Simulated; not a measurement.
# I4B2, PBE: a self-consistent calculation at fixed positions

Program: an electronic-structure code (development build), plane waves with its own PAW datasets. The cell is a known structure type with other elements put in, at an estimated volume. It was generated, and needn't be a real material.

## Input

Lengths are in Å, energies in eV and positions fractional. Keys for the starting density, mixing and convergence are left out.

```yaml
crystal:
  lattice:
    - [0.0, 0.0, 5.977601]
    - [5.967696, 0.0, 0.0]
    - [2.983848, 5.604186, -2.9888]
  atoms:
    - { symbol: I, position: [0.11811, 0.1032, 0.23622] }
    - { symbol: I, position: [0.88189, 0.8968, 0.76378] }
    - { symbol: I, position: [0.38189, 0.33942, 0.76378] }
    - { symbol: I, position: [0.61811, 0.66058, 0.23622] }
    - { symbol: B, position: [0.25, 0.0, 0.0] }
    - { symbol: B, position: [0.75, 0.0, 0.0] }
kpoints:
  mp_grid: { grid: [4, 4, 3], shift: [0.5, 0.5, 0.0] }
magnetization:
  spin_polarized: false
scf:
  occupations: { method: fermi_dirac, width: 0.0426 }
  lower_state_search: "off"
hamiltonian:
  pseudopotentials: { kind: paw }
  xc: pbe
basis:
  ecutwfc: 420
```

## Result

- Free energy: -30359.9613 eV per cell, -5059.9935 eV per atom (its zero depends on the PAW datasets)
- Energy extrapolated to zero smearing: -30359.9499 eV per cell
- Valence electrons: 74
- k-points at the start of the run: 24
- Spin: not polarised

Electrons near each atom are the smooth valence density's integral over a sphere (radii in Å: I 1.40, B 1.15). The spheres may overlap, only waves up to 11 Å⁻¹ are summed, and the values aren't ionic charges.

| Atom | Electrons |
|---|---|
| I 1 | 15.07 |
| I 2 | 15.07 |
| I 3 | 15.07 |
| I 4 | 15.07 |
| B 5 | 2.47 |
| B 6 | 2.47 |

Long-wave Fourier components of the smooth valence density, as its integral over the cell times exp(-iG·r), in electrons:

| h k l | d, Å | Re | Im |
|---|---|---|---|
| 0 0 1 | 5.604 | 9.60 | 0.00 |
| 0 1 0 | 5.268 | 11.8 | 0.00 |
| 0 1 1 | 5.268 | 11.8 | 0.00 |
| 1 1 1 | 3.373 | -43.4 | 0.00 |
| 1 -1 0 | 3.373 | 43.4 | 0.00 |
| 1 -1 -2 | 3.373 | -43.4 | 0.00 |
| 1 1 -1 | 3.373 | 43.4 | 0.00 |
| 0 1 2 | 3.167 | -2.04 | 0.00 |
| 0 1 -1 | 3.167 | -2.04 | 0.00 |
| 2 0 -1 | 2.989 | 37.7 | 0.00 |
| 0 2 1 | 2.984 | -34.9 | 0.00 |
| 0 0 2 | 2.802 | -35.0 | 0.00 |
| 2 0 0 | 2.637 | 1.14 | 0.00 |
| 2 0 -2 | 2.637 | 1.14 | 0.00 |

This state isn't known to be the ground state.
